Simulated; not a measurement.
# CaF6PdLi2PbSiS4, r2SCAN: a self-consistent calculation at fixed positions

Program: an electronic-structure code (development build), plane waves with its own PAW datasets. The cell is a stack of two films. It was generated, and needn't be a real material.

## Input

Lengths are in Å, energies in eV and positions fractional. Keys for the starting density, mixing and convergence are left out.

```yaml
crystal:
  lattice:
    - [5.605526, 0.001392, -0.002614]
    - [2.555763, 5.268731, 0.002151]
    - [-0.004544, 0.006167, 9.74875]
  atoms:
    - { symbol: Ca, position: [0.852136, 0.732346, 0.124581] }
    - { symbol: F, position: [0.543777, 0.08188, 0.034446] }
    - { symbol: F, position: [0.554341, 0.919489, 0.286397] }
    - { symbol: F, position: [0.053235, 0.991499, 0.190635] }
    - { symbol: F, position: [0.170815, 0.367659, 0.22964] }
    - { symbol: F, position: [0.763398, 0.302975, 0.368364] }
    - { symbol: F, position: [0.644982, 0.466736, 0.081226] }
    - { symbol: Pd, position: [0.170606, 0.104321, 0.327891] }
    - { symbol: Li, position: [0.981296, 0.034545, 0.487932] }
    - { symbol: Li, position: [0.679531, 0.737947, 0.772076] }
    - { symbol: Pb, position: [0.32552, 0.40307, 0.633356] }
    - { symbol: Si, position: [0.037111, 0.092422, 0.915747] }
    - { symbol: S, position: [0.018542, 0.465698, 0.928893] }
    - { symbol: S, position: [0.665896, 0.12082, 0.887171] }
    - { symbol: S, position: [0.239655, 0.930713, 0.701716] }
    - { symbol: S, position: [0.809901, 0.477685, 0.545525] }
kpoints:
  mp_grid: { grid: [4, 4, 2], shift: [0.0, 0.5, 0.0] }
magnetization:
  spin_polarized: false
scf:
  occupations: { method: fermi_dirac, width: 0.0616 }
  lower_state_search: "off"
hamiltonian:
  pseudopotentials: { kind: paw }
  xc: r2scan
basis:
  ecutwfc: 500
```

## Result

- Free energy: -30257.6630 eV per cell, -1891.1039 eV per atom (its zero depends on the PAW datasets)
- Energy extrapolated to zero smearing: -30257.5966 eV per cell
- Valence electrons: 118
- k-points at the start of the run: 16
- Spin: not polarised

Electrons near each atom are the smooth valence density's integral over a sphere (radii in Å: Ca 1.40, F 0.96, Pd 1.40, Li 1.40, Pb 1.40, Si 1.40, S 1.32). The spheres may overlap, only waves up to 11 Å⁻¹ are summed, and the values aren't ionic charges.

| Atom | Electrons |
|---|---|
| Ca 1 | 8.67 |
| F 2 | 6.78 |
| F 3 | 6.72 |
| F 4 | 6.83 |
| F 5 | 6.80 |
| F 6 | 6.67 |
| F 7 | 6.66 |
| Pd 8 | 18.17 |
| Li 9 | 3.66 |
| Li 10 | 2.88 |
| Pb 11 | 11.80 |
| Si 12 | 3.60 |
| S 13 | 5.46 |
| S 14 | 5.96 |
| S 15 | 5.30 |
| S 16 | 5.18 |

Long-wave Fourier components of the smooth valence density, as its integral over the cell times exp(-iG·r), in electrons:

| h k l | d, Å | Re | Im |
|---|---|---|---|
| 0 0 1 | 9.749 | 2.61 | -24.7 |
| 0 1 0 | 5.268 | 9.31 | -22.1 |
| 1 0 0 | 5.043 | 8.16 | -4.05 |
| 0 0 2 | 4.874 | -13.0 | -5.02 |
| 1 1 0 | 4.852 | -10.8 | -11.7 |
| 0 1 1 | 4.637 | -4.45 | -7.37 |
| 0 1 -1 | 4.632 | 8.27 | 25.1 |
| 1 0 -1 | 4.482 | -3.56 | 26.5 |
| 1 0 1 | 4.476 | -1.90 | 4.07 |
| 1 1 -1 | 4.344 | 9.79 | 6.01 |
| 1 1 1 | 4.343 | -24.4 | 16.4 |
| 0 1 2 | 3.580 | -0.31 | 16.4 |
| 0 1 -2 | 3.575 | -25.3 | -19.3 |
| 1 0 -2 | 3.507 | -4.69 | 13.1 |

This state isn't known to be the ground state.
